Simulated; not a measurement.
# MgS, r2SCAN: a self-consistent calculation at fixed positions

Program: an electronic-structure code (development build), plane waves with its own PAW datasets. The cell is a known structure type with other elements put in, then strained and with its atoms displaced. It was generated, and needn't be a real material.

## Input

Lengths are in Å, energies in eV and positions fractional. Keys for the starting density, mixing and convergence are left out.

```yaml
crystal:
  lattice:
    - [-0.017408, 2.565001, 2.571517]
    - [2.467356, 0.021477, 2.532632]
    - [2.496824, 2.555585, -0.007992]
  atoms:
    - { symbol: Mg, position: [0.951716, 0.054921, 0.977519] }
    - { symbol: S, position: [0.548332, 0.463578, 0.48986] }
kpoints:
  mp_grid: { grid: [6, 6, 6], shift: [0.5, 0.0, 0.0] }
magnetization:
  spin_polarized: false
scf:
  occupations: { method: fermi_dirac }
  lower_state_search: "off"
hamiltonian:
  pseudopotentials: { kind: paw }
  xc: r2scan
basis:
  ecutwfc: 500
```

## Result

- Free energy: -2835.2263 eV per cell, -1417.6132 eV per atom (its zero depends on the PAW datasets)
- Energy extrapolated to zero smearing: -2835.2263 eV per cell
- Valence electrons: 16
- k-points at the start of the run: 108
- Spin: not polarised

Electrons near each atom are the smooth valence density's integral over a sphere (radii in Å: Mg 1.40, S 1.32). The spheres may overlap, only waves up to 11 Å⁻¹ are summed, and the values aren't ionic charges.

| Atom | Electrons |
|---|---|
| Mg 1 | 9.24 |
| S 2 | 5.62 |

Long-wave Fourier components of the smooth valence density, as its integral over the cell times exp(-iG·r), in electrons:

| h k l | d, Å | Re | Im |
|---|---|---|---|
| 1 0 0 | 2.948 | 4.16 | 2.97 |
| 0 0 1 | 2.934 | 4.30 | 0.82 |
| 1 1 1 | 2.921 | 4.34 | 0.74 |
| 0 1 0 | 2.889 | 4.06 | -3.00 |
| 1 1 0 | 2.556 | 8.52 | -0.42 |
| 1 0 1 | 2.549 | 7.79 | 2.37 |
| 0 1 1 | 2.490 | 8.07 | -0.80 |
| 2 1 1 | 1.816 | 5.37 | 1.99 |
| 1 0 -1 | 1.800 | 5.66 | 0.72 |
| 0 1 -1 | 1.794 | 5.11 | -2.44 |
| 1 1 2 | 1.786 | 5.52 | 1.29 |
| 1 -1 0 | 1.777 | 4.52 | 3.04 |
| 1 2 1 | 1.767 | 5.46 | -1.21 |
| 2 1 0 | 1.550 | 4.61 | 1.28 |

This state isn't known to be the ground state.
